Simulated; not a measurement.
# Ti4Au4, LDA: a self-consistent calculation at fixed positions

Program: an electronic-structure code (development build), plane waves with its own PAW datasets. The cell is a known structure type with other elements put in, at an estimated volume. It was generated, and needn't be a real material.

## Input

Lengths are in Å, energies in eV and positions fractional. Keys for the starting density, mixing and convergence are left out.

```yaml
crystal:
  lattice:
    - [4.02708733, 0.0, 3.73328714]
    - [0.0, 4.02708733, 0.0]
    - [4.02708733, 0.0, -3.73328714]
  atoms:
    - { symbol: Ti, position: [0.25, 0.5, 0.75], spin: 1, spin_axis: [1.0, 0.0, 0.0] }
    - { symbol: Ti, position: [0.75, 0.5, 0.25], spin: 1, spin_axis: [-0.5, 0.86602, 0.0] }
    - { symbol: Ti, position: [0.0, 0.0, 0.5], spin: 1, spin_axis: [-0.49999, -0.86603, 0.0] }
    - { symbol: Ti, position: [0.5, 0.0, 0.0], spin: 1, spin_axis: [1.0, 1.0e-05, 0.0] }
    - { symbol: Au, position: [0.25, 0.5, 0.25] }
    - { symbol: Au, position: [0.75, 0.5, 0.75] }
    - { symbol: Au, position: [0.0, 0.0, 0.0] }
    - { symbol: Au, position: [0.5, 0.0, 0.5] }
kpoints:
  mp_grid: { grid: [4, 5, 4], shift: [0.5, 0.5, 0.5] }
magnetization:
  noncollinear: true
  spin_orbit: false
scf:
  occupations: { method: fermi_dirac, width: 0.0206 }
hamiltonian:
  pseudopotentials: { kind: paw }
  xc: lda
basis:
  ecutwfc: 420
```

## Result

- Free energy: -61264.2262 eV per cell, -7658.0283 eV per atom (its zero depends on the PAW datasets)
- Energy extrapolated to zero smearing: -61264.2183 eV per cell
- Valence electrons: 124
- k-points at the start of the run: 18
- Spin: spinor wavefunctions, with every site's spin moment under 0.01 μB

Electrons near each atom are the smooth valence density's integral over a sphere (radii in Å: Ti 1.40, Au 1.40). The spheres may overlap, only waves up to 11 Å⁻¹ are summed, and the values aren't ionic charges.

| Atom | Electrons |
|---|---|
| Ti 1 | 11.15 |
| Ti 2 | 11.15 |
| Ti 3 | 11.15 |
| Ti 4 | 11.15 |
| Au 5 | 18.19 |
| Au 6 | 18.19 |
| Au 7 | 18.19 |
| Au 8 | 18.19 |

Long-wave Fourier components of the smooth valence density, as the integral over the cell of the density times exp(-iG·r), in electrons:

| h k l | d, Å | Re | Im |
|---|---|---|---|
| 1 0 -1 | 3.733 | 20.7 | 0.00 |
| 1 1 1 | 2.848 | 16.7 | 0.00 |
| 1 -1 1 | 2.848 | 16.7 | 0.00 |
| 0 1 2 | 2.264 | 56.2 | 0.00 |
| 0 1 -2 | 2.264 | 56.2 | 0.00 |
| 2 1 0 | 2.264 | 56.2 | 0.00 |
| 2 -1 0 | 2.264 | 56.2 | 0.00 |
| 0 2 0 | 2.014 | 47.5 | 0.00 |
| 2 0 2 | 2.014 | 47.5 | 0.00 |
| 2 0 -2 | 1.867 | 42.4 | 0.00 |
| 1 0 3 | 1.772 | 5.94 | 0.00 |
| 1 2 -1 | 1.772 | 5.94 | 0.00 |
| 1 -2 -1 | 1.772 | 5.94 | 0.00 |
| 3 0 1 | 1.772 | 5.94 | 0.00 |

This state isn't known to be the ground state.
